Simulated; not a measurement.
# CoO3Lu2, r2SCAN with spin-orbit coupling: a self-consistent calculation at fixed positions

Program: an electronic-structure code (development build), plane waves with its own PAW datasets. The cell is a known structure type with other elements put in, then strained and with its atoms displaced. It was generated, and needn't be a real material.

## Input

Lengths are in Å, energies in eV and positions fractional. Keys for the starting density, mixing and convergence are left out.

```yaml
crystal:
  lattice:
    - [2.437386, 2.3002, 0.0865]
    - [2.456348, -2.320309, 0.047816]
    - [1.256109, -0.097486, -10.309443]
  atoms:
    - { symbol: Co, position: [0.69841, 0.701668, 0.491229], spin: 3, spin_axis: [0.12094, -0.00939, -0.99262] }
    - { symbol: O, position: [0.185781, 0.190963, 0.505371] }
    - { symbol: O, position: [0.864693, 0.8312, 0.32494] }
    - { symbol: Lu, position: [0.302449, 0.322917, 0.267351] }
    - { symbol: Lu, position: [0.182261, 0.196321, 0.722026] }
    - { symbol: O, position: [0.706397, 0.730343, 0.657789] }
kpoints:
  mp_grid: { grid: [5, 5, 2], shift: [0.0, 0.0, 0.0] }
magnetization:
  noncollinear: true
  spin_orbit: true
scf:
  occupations: { method: fermi_dirac }
hamiltonian:
  pseudopotentials: { kind: paw_fr }
  xc: r2scan
basis:
  ecutwfc: 500
```

## Result

- Free energy: -36276.3064 eV per cell, -6046.0511 eV per atom (its zero depends on the PAW datasets)
- Energy extrapolated to zero smearing: -36276.2664 eV per cell
- Valence electrons: 85
- k-points at the start of the run: 50
- Spin: spinor wavefunctions
- Total spin moment of the cell: about (0.2, 0.0, -1.9) μB

Electrons near each atom are the smooth valence density's integral over a sphere (radii in Å: Co 1.39, O 0.95, Lu 1.40). The spheres may overlap, only waves up to 11 Å⁻¹ are summed, and the values aren't ionic charges. The spin moments are the program's own, under a smooth weight round each atom that overlaps its neighbours', so an atom can show some of a neighbour's spin and they needn't add up to the total.

| Atom | Electrons | Spin moment (x, y, z), μB |
|---|---|---|
| Co 1 | 17.20 | 0.27, -0.02, -2.21 |
| O 2 | 5.62 | 0.03, 0.00, -0.25 |
| O 3 | 5.74 | 0.02, 0.00, -0.16 |
| Lu 4 | 22.77 | -0.01, 0.00, 0.12 |
| Lu 5 | 22.78 | -0.01, 0.00, 0.07 |
| O 6 | 5.76 | 0.03, 0.00, -0.22 |

Long-wave Fourier components of the smooth valence density, as its integral over the cell times exp(-iG·r), in electrons:

| h k l | d, Å | Re | Im |
|---|---|---|---|
| 0 0 1 | 10.339 | -35.0 | -1.25 |
| 0 0 2 | 5.169 | -25.7 | -2.06 |
| 0 0 3 | 3.446 | 6.99 | 1.41 |
| 0 1 0 | 3.364 | -2.46 | -16.4 |
| 1 0 0 | 3.342 | 1.21 | -17.4 |
| 0 1 1 | 3.274 | 2.50 | 3.81 |
| 1 0 1 | 3.229 | 0.28 | 2.17 |
| 1 0 -1 | 3.134 | 1.45 | -16.3 |
| 0 1 -1 | 3.128 | 0.00 | -18.6 |
| 0 1 2 | 2.925 | -3.96 | 31.4 |
| 1 0 2 | 2.875 | -6.74 | 32.9 |
| 1 0 -2 | 2.743 | -2.41 | 33.5 |
| 0 1 -2 | 2.725 | 1.72 | 33.8 |
| 0 0 4 | 2.585 | 37.6 | 4.66 |

This state isn't known to be the ground state.
